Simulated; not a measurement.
# O2SLa2, HSE06: a self-consistent calculation at fixed positions

Program: an electronic-structure code (development build), plane waves with its own PAW datasets. The cell is a known structure type with other elements put in, at an estimated volume. It was generated, and needn't be a real material.

## Input

Lengths are in Å, energies in eV and positions fractional. Keys for the starting density, mixing and convergence are left out.

```yaml
crystal:
  lattice:
    - [4.041386, 0.0, 0.0]
    - [-2.020693, 3.499947, 0.0]
    - [0.0, 0.0, 6.954133]
  atoms:
    - { symbol: O, position: [0.3333, 0.6667, 0.64] }
    - { symbol: O, position: [0.6667, 0.3333, 0.36] }
    - { symbol: S, position: [0.0, 0.0, 0.0] }
    - { symbol: La, position: [0.3333, 0.6667, 0.29] }
    - { symbol: La, position: [0.6667, 0.3333, 0.71] }
kpoints:
  mp_grid: { grid: [3, 3, 2], shift: [0, 0, 0] }
magnetization:
  spin_polarized: false
scf:
  occupations: { method: fermi_dirac }
hamiltonian:
  pseudopotentials: { kind: paw }
  xc: hse06
basis:
  ecutwfc: 420
```

## Result

The hybrid ran on the mesh above. Its free energy and density were then corrected to a 5×5×3 mesh, by adding the change that a PBE run showed between the two meshes.

- Free energy: -14557.3150 eV per cell, -2911.4630 eV per atom (its zero depends on the PAW datasets)
- Valence electrons: 40
- k-points at the start of the run: 8
- Spin: not polarised

Electrons near each atom are the smooth valence density's integral over a sphere (radii in Å: O 0.95, S 1.32, La 1.40). The spheres may overlap, only waves up to 11 Å⁻¹ are summed, and the values aren't ionic charges.

| Atom | Electrons |
|---|---|
| O 1 | 5.74 |
| O 2 | 5.74 |
| S 3 | 5.39 |
| La 4 | 8.21 |
| La 5 | 8.21 |

Long-wave Fourier components of the smooth valence density, as its integral over the cell times exp(-iG·r), in electrons:

| h k l | d, Å | Re | Im |
|---|---|---|---|
| 0 0 1 | 6.954 | -6.36 | 0.00 |
| 0 1 0 | 3.500 | -6.75 | 0.00 |
| 1 0 0 | 3.500 | -6.75 | 0.00 |
| 1 -1 0 | 3.500 | -6.76 | 0.00 |
| 0 0 2 | 3.477 | -7.25 | 0.00 |
| 0 1 1 | 3.126 | 7.98 | 0.00 |
| 0 1 -1 | 3.126 | 6.17 | 0.00 |
| 1 0 1 | 3.126 | 6.17 | 0.00 |
| 1 0 -1 | 3.126 | 7.98 | 0.00 |
| 1 -1 1 | 3.126 | 7.98 | 0.00 |
| 1 -1 -1 | 3.126 | 6.18 | 0.00 |
| 0 1 2 | 2.467 | 9.16 | 0.00 |
| 0 1 -2 | 2.467 | 0.42 | 0.00 |
| 1 0 2 | 2.467 | 0.42 | 0.00 |

This state isn't known to be the ground state.
